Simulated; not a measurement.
# Ir4Sb4S4, r2SCAN: a self-consistent calculation at fixed positions

Program: an electronic-structure code (development build), plane waves with its own PAW datasets. The cell is strained, with displaced atoms. It was generated, and needn't be a real material.

## Input

Lengths are in Å, energies in eV and positions fractional. Keys for the starting density, mixing and convergence are left out.

```yaml
crystal:
  lattice:
    - [6.261464, 0.021976, 0.015021]
    - [0.021976, 6.09707, -0.029619]
    - [0.015021, -0.029619, 6.155449]
  atoms:
    - { symbol: Ir, position: [0.987688, 0.256516, 0.003964] }
    - { symbol: Ir, position: [0.006773, 0.727574, 0.515407] }
    - { symbol: Ir, position: [0.51394, 0.254092, 0.499688] }
    - { symbol: Ir, position: [0.495233, 0.728889, 0.005765] }
    - { symbol: Sb, position: [0.379841, 0.629725, 0.379353] }
    - { symbol: Sb, position: [0.61889, 0.366932, 0.880208] }
    - { symbol: Sb, position: [0.121899, 0.622339, 0.879067] }
    - { symbol: Sb, position: [0.881164, 0.378845, 0.379431] }
    - { symbol: S, position: [0.62596, 0.874148, 0.622334] }
    - { symbol: S, position: [0.376189, 0.124227, 0.119001] }
    - { symbol: S, position: [0.87555, 0.860701, 0.1241] }
    - { symbol: S, position: [0.131467, 0.12633, 0.622115] }
kpoints:
  mp_grid: { grid: [3, 3, 3], shift: [0.0, 0.0, 0.5] }
magnetization:
  spin_polarized: false
scf:
  occupations: { method: fermi_dirac }
  lower_state_search: "off"
hamiltonian:
  pseudopotentials: { kind: paw }
  xc: r2scan
basis:
  ecutwfc: 500
```

## Result

- Free energy: -77419.8625 eV per cell, -6451.6552 eV per atom (its zero depends on the PAW datasets)
- Energy extrapolated to zero smearing: -77419.8622 eV per cell
- Valence electrons: 152
- k-points at the start of the run: 14
- Spin: not polarised

Electrons near each atom are the smooth valence density's integral over a sphere (radii in Å: Ir 1.40, Sb 1.40, S 1.32). The spheres may overlap, only waves up to 11 Å⁻¹ are summed, and the values aren't ionic charges.

| Atom | Electrons |
|---|---|
| Ir 1 | 16.14 |
| Ir 2 | 16.23 |
| Ir 3 | 16.13 |
| Ir 4 | 16.18 |
| Sb 5 | 13.33 |
| Sb 6 | 13.39 |
| Sb 7 | 13.39 |
| Sb 8 | 13.40 |
| S 9 | 5.30 |
| S 10 | 5.29 |
| S 11 | 5.28 |
| S 12 | 5.27 |

Long-wave Fourier components of the smooth valence density, as the integral over the cell of the density times exp(-iG·r), in electrons:

| h k l | d, Å | Re | Im |
|---|---|---|---|
| 1 0 0 | 6.261 | -0.22 | 1.03 |
| 0 0 1 | 6.155 | 0.11 | 0.50 |
| 0 1 0 | 6.097 | -27.6 | -0.12 |
| 1 0 1 | 4.400 | 0.10 | 1.24 |
| 1 1 0 | 4.384 | 15.7 | 0.36 |
| 1 0 -1 | 4.379 | -0.53 | -1.19 |
| 0 1 -1 | 4.353 | 0.19 | -0.74 |
| 1 -1 0 | 4.353 | -18.1 | -0.29 |
| 0 1 1 | 4.311 | -0.36 | -0.27 |
| 1 1 -1 | 3.577 | 14.2 | -25.6 |
| 1 -1 1 | 3.571 | 13.5 | 25.8 |
| 1 1 1 | 3.565 | -9.84 | -25.6 |
| 1 -1 -1 | 3.537 | -8.56 | 26.3 |
| 2 0 0 | 3.131 | 43.4 | -0.47 |

This state isn't known to be the ground state.
